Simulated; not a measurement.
# La2Al8Co2, a composed functional: a self-consistent calculation at fixed positions

Program: an electronic-structure code (development build), plane waves with its own PAW datasets. The cell is disordered. It was generated, and needn't be a real material.

## Input

Lengths are in Å, energies in eV and positions fractional. Keys for the starting density, mixing and convergence are left out.

```yaml
crystal:
  lattice:
    - [5.244125, 0.017225, -1.120789]
    - [-2.351855, 6.628836, 1.528625]
    - [-1.093651, -0.799154, 7.170819]
  atoms:
    - { symbol: La, position: [0.11507, 0.5905, 0.704084] }
    - { symbol: La, position: [0.934518, 0.961862, 0.860757] }
    - { symbol: Al, position: [0.478163, 0.453118, 0.384324] }
    - { symbol: Al, position: [0.070432, 0.333854, 0.076004] }
    - { symbol: Al, position: [0.270392, 0.70242, 0.127438] }
    - { symbol: Al, position: [0.579815, 0.090507, 0.039059] }
    - { symbol: Co, position: [0.66393, 0.491511, 0.928965] }
    - { symbol: Co, position: [0.546429, 0.22087, 0.687415] }
    - { symbol: Al, position: [0.491261, 0.845155, 0.461517] }
    - { symbol: Al, position: [0.797709, 0.711218, 0.215458] }
    - { symbol: Al, position: [0.062714, 0.079385, 0.430542] }
    - { symbol: Al, position: [0.858452, 0.370601, 0.32003] }
kpoints:
  mp_grid: { grid: [4, 3, 3], shift: [0.0, 0.5, 0.0] }
magnetization:
  spin_polarized: false
scf:
  occupations: { method: methfessel_paxton, width: 0.0223 }
  lower_state_search: "off"
hamiltonian:
  pseudopotentials: { kind: paw }
  xc:
    exchange: { pbe: { weight: 1.0, kappa: 0.869, mu: 0.2327 } }
    correlation: pbe
basis:
  ecutwfc: 420
```

## Result

- Free energy: -27110.5190 eV per cell, -2259.2099 eV per atom (its zero depends on the PAW datasets)
- Energy extrapolated to zero smearing: -27110.5190 eV per cell
- Valence electrons: 80
- k-points at the start of the run: 19
- Spin: not polarised

Electrons near each atom are the smooth valence density's integral over a sphere (radii in Å: La 1.40, Al 1.40, Co 1.39). The spheres may overlap, only waves up to 11 Å⁻¹ are summed, and the values aren't ionic charges.

| Atom | Electrons |
|---|---|
| La 1 | 8.28 |
| La 2 | 8.34 |
| Al 3 | 2.28 |
| Al 4 | 2.36 |
| Al 5 | 2.32 |
| Al 6 | 2.11 |
| Co 7 | 16.43 |
| Co 8 | 16.42 |
| Al 9 | 1.97 |
| Al 10 | 2.22 |
| Al 11 | 1.98 |
| Al 12 | 2.25 |

Long-wave Fourier components of the smooth valence density, as the integral over the cell of the density times exp(-iG·r), in electrons:

| h k l | d, Å | Re | Im |
|---|---|---|---|
| 0 0 1 | 6.826 | 10.9 | 26.5 |
| 0 1 0 | 6.709 | -12.8 | -10.1 |
| 0 1 1 | 4.868 | 0.70 | 2.23 |
| 1 0 0 | 4.736 | -10.7 | 15.7 |
| 0 1 -1 | 4.705 | -18.2 | 6.91 |
| 1 -1 0 | 4.664 | -1.02 | -21.8 |
| 1 -1 -1 | 4.658 | -4.49 | -1.41 |
| 1 0 -1 | 4.653 | 8.37 | 20.0 |
| 0 0 2 | 3.413 | -4.72 | 3.26 |
| 1 0 1 | 3.412 | -5.47 | 2.51 |
| 1 1 0 | 3.378 | 11.2 | 8.33 |
| 1 -1 1 | 3.356 | 25.6 | -9.31 |
| 0 2 0 | 3.354 | 6.38 | -5.10 |
| 1 -1 -2 | 3.349 | 9.66 | -16.0 |

This state isn't known to be the ground state. Spin polarisation was switched off, and a magnetic state may lie much lower.
